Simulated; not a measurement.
# CH4, r2SCAN: a self-consistent calculation at fixed positions

Program: an electronic-structure code (development build), plane waves with its own PAW datasets. The system is an isolated atom, molecule or cluster in a periodic box.

## Input

Lengths are in Å, energies in eV and positions fractional. Keys for the starting density, mixing and convergence are left out.

```yaml
crystal:
  lattice:
    - [11.718203, 0.0, 0.0]
    - [0.0, 11.716729, 0.0]
    - [0.0, 0.0, 11.74029]
  atoms:
    - { symbol: C, position: [0.498185802, 0.499510065, 0.496857327] }
    - { symbol: H, position: [0.475159162, 0.43789945, 0.437020671] }
    - { symbol: H, position: [0.437844367, 0.56210055, 0.521582492] }
    - { symbol: H, position: [0.562155633, 0.549678386, 0.458550147] }
    - { symbol: H, position: [0.535119093, 0.452870741, 0.562979329] }
kpoints:
  mp_grid: { grid: [1, 1, 1], shift: [0.0, 0.0, 0.0] }
magnetization:
  spin_polarized: false
scf:
  occupations: { method: fermi_dirac, width: 0.0154 }
  lower_state_search: "off"
hamiltonian:
  pseudopotentials: { kind: paw }
  xc: r2scan
basis:
  ecutwfc: 500
```

## Result

- Free energy: -316.4657 eV per cell, -63.2931 eV per atom (its zero depends on the PAW datasets)
- Energy extrapolated to zero smearing: -316.4657 eV per cell
- Valence electrons: 8
- k-points at the start of the run: 1
- Spin: not polarised

Electrons near each atom are the smooth valence density's integral over a sphere (radii in Å: C 1.06, H 0.66). The spheres may overlap, only waves up to 11 Å⁻¹ are summed, and the values aren't ionic charges.

| Atom | Electrons |
|---|---|
| C 1 | 4.79 |
| H 2 | 0.93 |
| H 3 | 0.91 |
| H 4 | 0.93 |
| H 5 | 0.94 |

Long-wave Fourier components of the smooth valence density, as its integral over the cell times exp(-iG·r), in electrons:

| h k l | d, Å | Re | Im |
|---|---|---|---|
| 0 0 1 | 11.740 | -7.56 | -0.19 |
| 1 0 0 | 11.718 | -7.57 | 0.01 |
| 0 1 0 | 11.717 | -7.54 | 0.00 |
| 1 0 1 | 8.294 | 7.17 | 0.18 |
| 1 0 -1 | 8.294 | 7.16 | -0.18 |
| 0 1 1 | 8.293 | 7.13 | 0.14 |
| 0 1 -1 | 8.293 | 7.13 | -0.21 |
| 1 1 0 | 8.286 | 7.16 | 0.01 |
| 1 -1 0 | 8.286 | 7.12 | -0.05 |
| 1 1 1 | 6.769 | -6.78 | -0.08 |
| 1 1 -1 | 6.769 | -6.78 | 0.10 |
| 1 -1 1 | 6.769 | -6.75 | -0.23 |
| 1 -1 -1 | 6.769 | -6.73 | 0.25 |
| 0 0 2 | 5.870 | 6.40 | 0.34 |

This state isn't known to be the ground state.
